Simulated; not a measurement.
# Na4Ag2As2, PBEsol: a self-consistent calculation at fixed positions

Program: an electronic-structure code (development build), plane waves with its own PAW datasets. The cell is a known structure type with other elements put in, then strained and with its atoms displaced. It was generated, and needn't be a real material.

## Input

Lengths are in Å, energies in eV and positions fractional. Keys for the starting density, mixing and convergence are left out.

```yaml
crystal:
  lattice:
    - [4.299295, 3.593334, -0.022153]
    - [4.294191, -3.587239, -0.006758]
    - [0.018386, 0.011693, -5.479731]
  atoms:
    - { symbol: Na, position: [0.666814, 0.98519, 0.718074] }
    - { symbol: Na, position: [0.356285, 0.992276, 0.229705] }
    - { symbol: Na, position: [0.970646, 0.71698, 0.273757] }
    - { symbol: Na, position: [0.057424, 0.342038, 0.778386] }
    - { symbol: Ag, position: [0.526767, 0.485274, 0.955443] }
    - { symbol: Ag, position: [0.543132, 0.531184, 0.484918] }
    - { symbol: As, position: [0.238775, 0.793534, 0.799417] }
    - { symbol: As, position: [0.728408, 0.197701, 0.193641] }
kpoints:
  mp_grid: { grid: [3, 3, 4], shift: [0.0, 0.5, 0.5] }
magnetization:
  spin_polarized: false
scf:
  occupations: { method: methfessel_paxton, width: 0.0552 }
  lower_state_search: "off"
hamiltonian:
  pseudopotentials: { kind: paw }
  xc: pbesol
basis:
  ecutwfc: 420
```

## Result

- Free energy: -30575.3608 eV per cell, -3821.9201 eV per atom (its zero depends on the PAW datasets)
- Energy extrapolated to zero smearing: -30575.3608 eV per cell
- Valence electrons: 104
- k-points at the start of the run: 18
- Spin: not polarised

Electrons near each atom are the smooth valence density's integral over a sphere (radii in Å: Na 1.40, Ag 1.40, As 1.40). The spheres may overlap, only waves up to 11 Å⁻¹ are summed, and the values aren't ionic charges.

| Atom | Electrons |
|---|---|
| Na 1 | 8.35 |
| Na 2 | 8.44 |
| Na 3 | 8.30 |
| Na 4 | 8.30 |
| Ag 5 | 18.52 |
| Ag 6 | 18.18 |
| As 7 | 14.23 |
| As 8 | 14.36 |

Long-wave Fourier components of the smooth valence density, as the integral over the cell of the density times exp(-iG·r), in electrons:

| h k l | d, Å | Re | Im |
|---|---|---|---|
| 1 0 0 | 5.514 | -26.9 | 6.45 |
| 0 1 0 | 5.506 | -15.1 | 4.17 |
| 0 0 1 | 5.480 | 7.73 | 3.10 |
| 1 1 0 | 4.297 | 34.3 | -2.57 |
| 1 0 1 | 3.902 | 13.9 | -3.62 |
| 0 1 1 | 3.886 | -6.19 | -12.6 |
| 0 1 -1 | 3.882 | 9.36 | -1.02 |
| 1 0 -1 | 3.872 | -13.5 | -3.91 |
| 1 -1 0 | 3.590 | -3.33 | -5.43 |
| 1 1 1 | 3.392 | 12.8 | 3.40 |
| 1 1 -1 | 3.370 | 1.62 | 1.83 |
| 1 -1 1 | 3.009 | -25.3 | 0.51 |
| 1 -1 -1 | 2.997 | 10.5 | -4.98 |
| 2 0 0 | 2.757 | 8.88 | -15.1 |

This state isn't known to be the ground state.
